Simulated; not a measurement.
# RhN2Pb2, a composed functional: a self-consistent calculation at fixed positions

Program: an electronic-structure code (development build), plane waves with its own PAW datasets. The cell is a known structure type with other elements put in, at an estimated volume. It was generated, and needn't be a real material.

## Input

Lengths are in Å, energies in eV and positions fractional. Keys for the starting density, mixing and convergence are left out.

```yaml
crystal:
  lattice:
    - [1.84057, 3.187954, 0.0]
    - [-1.84057, 3.187954, 0.0]
    - [0.0, 0.0, 6.337644]
  atoms:
    - { symbol: Rh, position: [0.0, 0.0, 0.0] }
    - { symbol: "N", position: [0.33333, 0.33334, 0.2759] }
    - { symbol: "N", position: [0.66667, 0.66666, 0.7241] }
    - { symbol: Pb, position: [0.33333, 0.33334, 0.622] }
    - { symbol: Pb, position: [0.66667, 0.66666, 0.378] }
kpoints:
  mp_grid: { grid: [6, 6, 3], shift: [0.0, 0.0, 0.0] }
magnetization:
  spin_polarized: false
scf:
  occupations: { method: fermi_dirac }
  lower_state_search: "off"
hamiltonian:
  pseudopotentials: { kind: paw }
  xc: { exchange: { rpw86: 0.54, pbe: 0.46 }, correlation: lyp }
basis:
  ecutwfc: 420
```

## Result

- Free energy: -31057.1378 eV per cell, -6211.4276 eV per atom (its zero depends on the PAW datasets)
- Energy extrapolated to zero smearing: -31057.0675 eV per cell
- Valence electrons: 55
- k-points at the start of the run: 17
- Spin: not polarised

Electrons near each atom are the smooth valence density's integral over a sphere (radii in Å: Rh 1.40, N 1.02, Pb 1.40). The spheres may overlap, only waves up to 11 Å⁻¹ are summed, and the values aren't ionic charges.

| Atom | Electrons |
|---|---|
| Rh 1 | 15.87 |
| N 2 | 4.87 |
| N 3 | 4.87 |
| Pb 4 | 12.61 |
| Pb 5 | 12.61 |

Long-wave Fourier components of the smooth valence density, as its integral over the cell times exp(-iG·r), in electrons:

| h k l | d, Å | Re | Im |
|---|---|---|---|
| 0 0 1 | 6.338 | -3.24 | 0.00 |
| 0 1 0 | 3.188 | -0.28 | 0.00 |
| 1 0 0 | 3.188 | -0.28 | 0.00 |
| 1 1 0 | 3.188 | -0.28 | 0.00 |
| 0 0 2 | 3.169 | 5.09 | 0.00 |
| 1 0 1 | 2.848 | 18.8 | 0.00 |
| 1 0 -1 | 2.848 | 13.1 | 0.00 |
| 0 1 1 | 2.848 | 18.8 | 0.00 |
| 0 1 -1 | 2.848 | 13.1 | 0.00 |
| 1 1 1 | 2.848 | 13.1 | 0.00 |
| 1 1 -1 | 2.848 | 18.8 | 0.00 |
| 0 1 2 | 2.247 | 2.52 | 0.00 |
| 0 1 -2 | 2.247 | 17.6 | 0.00 |
| 1 0 2 | 2.247 | 2.52 | 0.00 |

This state isn't known to be the ground state.
